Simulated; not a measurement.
# Zr2Fe, PBEsol: a self-consistent calculation at fixed positions

Program: an electronic-structure code (development build), plane waves with its own PAW datasets. The cell is a known structure type with other elements put in, at an estimated volume. It was generated, and needn't be a real material.

## Input

Lengths are in Å, energies in eV and positions fractional. Keys for the starting density, mixing and convergence are left out.

```yaml
crystal:
  lattice:
    - [0.0, 3.27337814, 0.0]
    - [3.27337814, 0.0, 0.0]
    - [1.63668958, 1.63668958, -5.3879259]
  atoms:
    - { symbol: Zr, position: [0.3446, 0.3446, 0.3108] }
    - { symbol: Zr, position: [0.6554, 0.6554, 0.6892] }
    - { symbol: Fe, position: [0.0, 0.0, 0.0] }
kpoints:
  mp_grid: { grid: [6, 6, 4], shift: [0.0, 0.0, 0.5] }
magnetization:
  spin_polarized: false
scf:
  occupations: { method: fermi_dirac }
  lower_state_search: "off"
hamiltonian:
  pseudopotentials: { kind: paw }
  xc: pbesol
basis:
  ecutwfc: 420
```

## Result

- Free energy: -12706.1466 eV per cell, -4235.3822 eV per atom (its zero depends on the PAW datasets)
- Energy extrapolated to zero smearing: -12706.0826 eV per cell
- Valence electrons: 40
- k-points at the start of the run: 42
- Spin: not polarised

Electrons near each atom are the smooth valence density's integral over a sphere (radii in Å: Zr 1.40, Fe 1.40). The spheres may overlap, only waves up to 11 Å⁻¹ are summed, and the values aren't ionic charges.

| Atom | Electrons |
|---|---|
| Zr 1 | 10.10 |
| Zr 2 | 10.10 |
| Fe 3 | 15.58 |

Long-wave Fourier components of the smooth valence density, as the integral over the cell of the density times exp(-iG·r), in electrons:

| h k l | d, Å | Re | Im |
|---|---|---|---|
| 0 0 1 | 5.388 | 7.28 | 0.00 |
| 0 1 0 | 3.132 | 4.80 | 0.00 |
| 1 0 0 | 3.132 | 4.80 | 0.00 |
| 0 1 1 | 3.132 | 4.80 | 0.00 |
| 1 0 1 | 3.132 | 4.80 | 0.00 |
| 0 0 2 | 2.694 | 3.24 | 0.00 |
| 0 1 -1 | 2.419 | 18.5 | 0.00 |
| 1 0 -1 | 2.419 | 18.5 | 0.00 |
| 0 1 2 | 2.419 | 18.5 | 0.00 |
| 1 0 2 | 2.419 | 18.5 | 0.00 |
| 1 -1 0 | 2.315 | 17.7 | 0.00 |
| 1 1 1 | 2.315 | 17.7 | 0.00 |
| 1 1 0 | 2.127 | 6.21 | 0.00 |
| 1 -1 1 | 2.127 | 6.22 | 0.00 |

This state isn't known to be the ground state. Spin polarisation was switched off, and a magnetic state may lie much lower.
